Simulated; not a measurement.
# Li4Se2, a composed functional: a self-consistent calculation at fixed positions

Program: an electronic-structure code (development build), plane waves with its own PAW datasets. The cell is strained, with displaced atoms. It was generated, and needn't be a real material.

## Input

Lengths are in Å, energies in eV and positions fractional. Keys for the starting density, mixing and convergence are left out.

```yaml
crystal:
  lattice:
    - [-5.833063, 2.969758, 2.888248]
    - [2.91881, 0.014487, 2.878318]
    - [2.886914, 2.864139, 0.046384]
  atoms:
    - { symbol: Li, position: [0.131509, 0.332353, 0.437087] }
    - { symbol: Li, position: [0.639291, 0.956548, 0.870403] }
    - { symbol: Li, position: [0.374455, 0.089858, 0.156137] }
    - { symbol: Li, position: [0.85053, 0.572376, 0.698999] }
    - { symbol: Se, position: [0.013726, 0.031837, 0.97578] }
    - { symbol: Se, position: [0.495234, 0.427792, 0.559768] }
kpoints:
  mp_grid: { grid: [3, 5, 5], shift: [0.0, 0.5, 0.0] }
magnetization:
  spin_polarized: false
scf:
  occupations: { method: fermi_dirac, width: 0.019 }
  lower_state_search: "off"
hamiltonian:
  pseudopotentials: { kind: paw }
  xc: { exchange: { rpw86: 0.77, b88: 0.23 }, correlation: lda }
basis:
  ecutwfc: 420
```

## Result

- Free energy: -11912.4958 eV per cell, -1985.4160 eV per atom (its zero depends on the PAW datasets)
- Energy extrapolated to zero smearing: -11912.4958 eV per cell
- Valence electrons: 44
- k-points at the start of the run: 38
- Spin: not polarised

Electrons near each atom are the smooth valence density's integral over a sphere (radii in Å: Li 1.40, Se 1.40). The spheres may overlap, only waves up to 11 Å⁻¹ are summed, and the values aren't ionic charges.

| Atom | Electrons |
|---|---|
| Li 1 | 3.15 |
| Li 2 | 3.20 |
| Li 3 | 3.02 |
| Li 4 | 2.96 |
| Se 5 | 15.30 |
| Se 6 | 15.33 |

Long-wave Fourier components of the smooth valence density, as its integral over the cell times exp(-iG·r), in electrons:

| h k l | d, Å | Re | Im |
|---|---|---|---|
| 1 0 0 | 6.749 | -0.23 | -1.40 |
| 1 -1 -1 | 3.501 | -0.90 | -0.04 |
| 0 1 0 | 3.453 | 1.80 | -9.12 |
| 0 0 1 | 3.440 | 0.70 | 7.20 |
| 2 0 0 | 3.374 | 22.4 | -1.39 |
| 0 1 1 | 3.354 | 24.6 | 0.15 |
| 1 -1 0 | 3.330 | 21.4 | -3.73 |
| 1 0 -1 | 3.282 | 23.1 | 2.10 |
| 2 -1 -1 | 2.909 | 14.4 | -2.94 |
| 1 0 1 | 2.886 | 13.8 | -1.14 |
| 1 1 0 | 2.868 | 13.0 | 1.33 |
| 1 1 1 | 2.671 | -0.37 | -1.76 |
| 2 -1 0 | 2.669 | 1.91 | 3.60 |
| 2 0 -1 | 2.625 | 0.00 | -5.84 |

This state isn't known to be the ground state.
